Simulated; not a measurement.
# Pd4Pb4, r2SCAN: a self-consistent calculation at fixed positions

Program: an electronic-structure code (development build), plane waves with its own PAW datasets. The cell is a crystal's, with a point defect. It was generated, and needn't be a real material.

## Input

Lengths are in Å, energies in eV and positions fractional. Keys for the starting density, mixing and convergence are left out.

```yaml
crystal:
  lattice:
    - [5.958433, 3.464261, -0.046088]
    - [-2.02869, 3.537952, -0.081642]
    - [0.02478, -0.117102, 5.798671]
  atoms:
    - { symbol: Pd, position: [0.175636, 0.509232, 0.263972] }
    - { symbol: Pb, position: [0.679424, 0.995861, 0.2449] }
    - { symbol: Pb, position: [0.33963, 0.010134, 0.75773] }
    - { symbol: Pb, position: [0.824688, 0.493606, 0.755799] }
    - { symbol: Pd, position: [0.008979, 0.972228, 0.974377] }
    - { symbol: Pd, position: [0.503771, 0.489448, 0.988539] }
    - { symbol: Pd, position: [0.0021, 0.997506, 0.507812] }
    - { symbol: Pb, position: [0.519917, 0.515185, 0.507208] }
kpoints:
  mp_grid: { grid: [3, 5, 3], shift: [0.0, 0.0, 0.5] }
magnetization:
  spin_polarized: false
scf:
  occupations: { method: fermi_dirac, width: 0.0118 }
  lower_state_search: "off"
hamiltonian:
  pseudopotentials: { kind: paw }
  xc: r2scan
basis:
  ecutwfc: 500
```

## Result

- Free energy: -75623.6549 eV per cell, -9452.9569 eV per atom (its zero depends on the PAW datasets)
- Energy extrapolated to zero smearing: -75623.6541 eV per cell
- Valence electrons: 128
- k-points at the start of the run: 23
- Spin: not polarised

Electrons near each atom are the smooth valence density's integral over a sphere (radii in Å: Pd 1.40, Pb 1.40). The spheres may overlap, only waves up to 11 Å⁻¹ are summed, and the values aren't ionic charges.

| Atom | Electrons |
|---|---|
| Pd 1 | 17.21 |
| Pb 2 | 12.25 |
| Pb 3 | 12.29 |
| Pb 4 | 12.34 |
| Pd 5 | 17.43 |
| Pd 6 | 17.58 |
| Pd 7 | 17.42 |
| Pb 8 | 12.51 |

Long-wave Fourier components of the smooth valence density, as the integral over the cell of the density times exp(-iG·r), in electrons:

| h k l | d, Å | Re | Im |
|---|---|---|---|
| 1 0 0 | 6.892 | 5.67 | -2.45 |
| 0 0 1 | 5.795 | 4.12 | 0.62 |
| 1 0 -1 | 4.464 | -1.24 | 1.27 |
| 1 0 1 | 4.407 | -9.81 | -1.63 |
| 0 1 0 | 4.076 | -0.16 | 2.72 |
| 1 1 0 | 3.517 | 29.7 | 5.06 |
| 1 -1 0 | 3.500 | 28.9 | -0.74 |
| 2 0 0 | 3.446 | 25.1 | -6.88 |
| 0 1 -1 | 3.398 | -4.66 | -5.36 |
| 0 1 1 | 3.273 | -1.72 | 5.80 |
| 1 1 -1 | 3.062 | -26.5 | -1.99 |
| 1 -1 1 | 3.033 | 34.7 | 0.87 |
| 2 0 -1 | 2.979 | 31.7 | -6.23 |
| 1 -1 -1 | 2.960 | -26.4 | -9.59 |

This state isn't known to be the ground state.
